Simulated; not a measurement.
# Ru4Se8Na4, a composed functional: a self-consistent calculation at fixed positions

Program: an electronic-structure code (development build), plane waves with its own PAW datasets. The cell is a known structure type with other elements put in, at an estimated volume. It was generated, and needn't be a real material.

## Input

Lengths are in Å, energies in eV and positions fractional. Keys for the starting density, mixing and convergence are left out.

```yaml
crystal:
  lattice:
    - [6.92231735, 0.0, 0.0]
    - [0.0, 8.29172975, 0.0]
    - [-1.7490064, 0.0, 6.42411057]
  atoms:
    - { symbol: Ru, position: [0.2176, 0.6311, 0.0087] }
    - { symbol: Ru, position: [0.7824, 0.1311, 0.4913] }
    - { symbol: Ru, position: [0.7824, 0.3689, 0.9913] }
    - { symbol: Ru, position: [0.2176, 0.8689, 0.5087] }
    - { symbol: Se, position: [0.4157, 0.8314, 0.2506] }
    - { symbol: Se, position: [0.5843, 0.3314, 0.2494] }
    - { symbol: Se, position: [0.5843, 0.1686, 0.7494] }
    - { symbol: Se, position: [0.4157, 0.6686, 0.7506] }
    - { symbol: Na, position: [0.275, 0.366, 0.488] }
    - { symbol: Na, position: [0.725, 0.866, 0.012] }
    - { symbol: Na, position: [0.725, 0.634, 0.512] }
    - { symbol: Na, position: [0.275, 0.134, 0.988] }
    - { symbol: Se, position: [0.9795, 0.5764, 0.2122] }
    - { symbol: Se, position: [0.0205, 0.0764, 0.2878] }
    - { symbol: Se, position: [0.0205, 0.4236, 0.7878] }
    - { symbol: Se, position: [0.9795, 0.9236, 0.7122] }
kpoints:
  mp_grid: { grid: [3, 2, 3], shift: [0.5, 0.5, 0.5] }
magnetization:
  spin_polarized: false
scf:
  occupations: { method: fermi_dirac }
  lower_state_search: "off"
hamiltonian:
  pseudopotentials: { kind: paw }
  xc: { exchange: { rpw86: 0.39, rpbe: 0.61 }, correlation: pbesol }
basis:
  ecutwfc: 420
```

## Result

- Free energy: -73546.8746 eV per cell, -4596.6797 eV per atom (its zero depends on the PAW datasets)
- Energy extrapolated to zero smearing: -73546.5480 eV per cell
- Valence electrons: 228
- k-points at the start of the run: 5
- Spin: not polarised

Electrons near each atom are the smooth valence density's integral over a sphere (radii in Å: Ru 1.40, Se 1.40, Na 1.40). The spheres may overlap, only waves up to 11 Å⁻¹ are summed, and the values aren't ionic charges.

| Atom | Electrons |
|---|---|
| Ru 1 | 15.04 |
| Ru 2 | 15.04 |
| Ru 3 | 15.04 |
| Ru 4 | 15.04 |
| Se 5 | 15.10 |
| Se 6 | 15.10 |
| Se 7 | 15.10 |
| Se 8 | 15.10 |
| Na 9 | 8.26 |
| Na 10 | 8.26 |
| Na 11 | 8.26 |
| Na 12 | 8.26 |
| Se 13 | 15.12 |
| Se 14 | 15.12 |
| Se 15 | 15.12 |
| Se 16 | 15.12 |

Long-wave Fourier components of the smooth valence density, as its integral over the cell times exp(-iG·r), in electrons:

| h k l | d, Å | Re | Im |
|---|---|---|---|
| 1 0 0 | 6.679 | 13.9 | 0.00 |
| 1 1 0 | 5.202 | 36.3 | 0.00 |
| 1 -1 0 | 5.202 | -36.3 | 0.00 |
| 0 1 1 | 5.078 | -26.7 | 0.00 |
| 0 1 -1 | 5.078 | -26.7 | 0.00 |
| 1 1 -1 | 4.520 | -5.24 | 0.00 |
| 1 -1 -1 | 4.520 | -5.24 | 0.00 |
| 0 2 0 | 4.146 | -4.31 | 0.00 |
| 1 1 1 | 3.690 | -33.6 | 0.00 |
| 1 -1 1 | 3.690 | -33.6 | 0.00 |
| 1 2 0 | 3.522 | 48.5 | 0.00 |
| 1 -2 0 | 3.522 | 48.5 | 0.00 |
| 0 2 1 | 3.483 | 2.49 | 0.00 |
| 0 2 -1 | 3.483 | -2.49 | 0.00 |

This state isn't known to be the ground state.
